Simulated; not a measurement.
# Nd4H8, r2SCAN: a self-consistent calculation at fixed positions

Program: an electronic-structure code (development build), plane waves with its own PAW datasets. The cell is a known structure type with other elements put in, then strained and with its atoms displaced. It was generated, and needn't be a real material.

## Input

Lengths are in Å, energies in eV and positions fractional. Keys for the starting density, mixing and convergence are left out.

```yaml
crystal:
  lattice:
    - [6.171047, -0.003562, 0.00331]
    - [-0.002167, 3.746689, 0.004006]
    - [0.003818, 0.007593, 7.121597]
  atoms:
    - { symbol: Nd, position: [0.24842, 0.243118, 0.406911] }
    - { symbol: Nd, position: [0.23155, 0.706074, 0.91315] }
    - { symbol: Nd, position: [0.712403, 0.188935, 0.147662] }
    - { symbol: Nd, position: [0.747891, 0.763258, 0.622083] }
    - { symbol: H, position: [0.991973, 0.297593, 0.6916] }
    - { symbol: H, position: [0.468512, 0.719435, 0.18407] }
    - { symbol: H, position: [0.496567, 0.248822, 0.827179] }
    - { symbol: H, position: [0.960877, 0.726343, 0.35445] }
    - { symbol: H, position: [0.137798, 0.223337, 0.037569] }
    - { symbol: H, position: [0.344335, 0.715071, 0.576108] }
    - { symbol: H, position: [0.664715, 0.242997, 0.401798] }
    - { symbol: H, position: [0.870247, 0.729852, 0.932032] }
kpoints:
  mp_grid: { grid: [3, 5, 3], shift: [0.0, 0.0, 0.5] }
magnetization:
  spin_polarized: false
scf:
  occupations: { method: gaussian, width: 0.0365 }
  lower_state_search: standard
hamiltonian:
  pseudopotentials: { kind: paw }
  xc: r2scan
basis:
  ecutwfc: 500
```

## Result

- Free energy: -29502.2148 eV per cell, -2458.5179 eV per atom (its zero depends on the PAW datasets)
- Energy extrapolated to zero smearing: -29502.1868 eV per cell
- Valence electrons: 64
- k-points at the start of the run: 23
- Spin: not polarised

Electrons near each atom are the smooth valence density's integral over a sphere (radii in Å: Nd 1.40, H 0.66). The spheres may overlap, only waves up to 11 Å⁻¹ are summed, and the values aren't ionic charges.

| Atom | Electrons |
|---|---|
| Nd 1 | 11.51 |
| Nd 2 | 11.55 |
| Nd 3 | 11.60 |
| Nd 4 | 11.50 |
| H 5 | 0.64 |
| H 6 | 0.65 |
| H 7 | 0.62 |
| H 8 | 0.63 |
| H 9 | 0.70 |
| H 10 | 0.68 |
| H 11 | 0.74 |
| H 12 | 0.67 |

Long-wave Fourier components of the smooth valence density, as its integral over the cell times exp(-iG·r), in electrons:

| h k l | d, Å | Re | Im |
|---|---|---|---|
| 0 0 1 | 7.122 | -1.10 | -1.49 |
| 1 0 0 | 6.171 | -1.14 | -0.15 |
| 1 0 1 | 4.666 | 0.76 | 0.84 |
| 1 0 -1 | 4.661 | -0.95 | -4.45 |
| 0 1 0 | 3.747 | 1.23 | 0.22 |
| 0 0 2 | 3.561 | 5.17 | -0.41 |
| 0 1 1 | 3.319 | -17.5 | -0.80 |
| 0 1 -1 | 3.313 | 16.5 | 5.59 |
| 1 -1 0 | 3.204 | -0.12 | 2.62 |
| 1 1 0 | 3.201 | -1.81 | 6.93 |
| 1 0 2 | 3.086 | 24.6 | -5.10 |
| 2 0 0 | 3.086 | -24.1 | -4.14 |
| 1 0 -2 | 3.083 | -21.7 | -10.4 |
| 1 -1 -1 | 2.924 | -16.4 | -1.62 |

This state isn't known to be the ground state.
